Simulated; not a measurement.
# CaSe, r2SCAN: a self-consistent calculation at fixed positions

Program: an electronic-structure code (development build), plane waves with its own PAW datasets. The cell is a known structure type with other elements put in, at an estimated volume. It was generated, and needn't be a real material.

## Input

Lengths are in Å, energies in eV and positions fractional. Keys for the starting density, mixing and convergence are left out.

```yaml
crystal:
  lattice:
    - [0.0, 3.041175, 3.041175]
    - [3.041175, 0.0, 3.041175]
    - [3.041175, 3.041175, 0.0]
  atoms:
    - { symbol: Ca, position: [0.0, 0.0, 0.0] }
    - { symbol: Se, position: [0.5, 0.5, 0.5] }
kpoints:
  mp_grid: { grid: [5, 5, 5], shift: [0.0, 0.0, 0.0] }
magnetization:
  spin_polarized: false
scf:
  occupations: { method: fermi_dirac }
  lower_state_search: "off"
hamiltonian:
  pseudopotentials: { kind: paw }
  xc: r2scan
basis:
  ecutwfc: 500
```

## Result

- Free energy: -7304.4032 eV per cell, -3652.2016 eV per atom (its zero depends on the PAW datasets)
- Energy extrapolated to zero smearing: -7304.4032 eV per cell
- Valence electrons: 26
- k-points at the start of the run: 10
- Spin: not polarised

Electrons near each atom are the smooth valence density's integral over a sphere (radii in Å: Ca 1.40, Se 1.40). The spheres may overlap, only waves up to 11 Å⁻¹ are summed, and the values aren't ionic charges.

| Atom | Electrons |
|---|---|
| Ca 1 | 8.33 |
| Se 2 | 15.11 |

Long-wave Fourier components of the smooth valence density, as its integral over the cell times exp(-iG·r), in electrons:

| h k l | d, Å | Re | Im |
|---|---|---|---|
| 0 0 1 | 3.512 | -5.80 | 0.00 |
| 0 1 0 | 3.512 | -5.80 | 0.00 |
| 1 0 0 | 3.512 | -5.80 | 0.00 |
| 1 1 1 | 3.512 | -5.80 | 0.00 |
| 0 1 1 | 3.041 | 16.7 | 0.00 |
| 1 0 1 | 3.041 | 16.7 | 0.00 |
| 1 1 0 | 3.041 | 16.7 | 0.00 |
| 0 1 -1 | 2.150 | 12.3 | 0.00 |
| 1 0 -1 | 2.150 | 12.3 | 0.00 |
| 1 1 2 | 2.150 | 12.3 | 0.00 |
| 1 2 1 | 2.150 | 12.3 | 0.00 |
| 1 -1 0 | 2.150 | 12.3 | 0.00 |
| 2 1 1 | 2.150 | 12.3 | 0.00 |
| 0 1 2 | 1.834 | -3.89 | 0.00 |

This state isn't known to be the ground state.
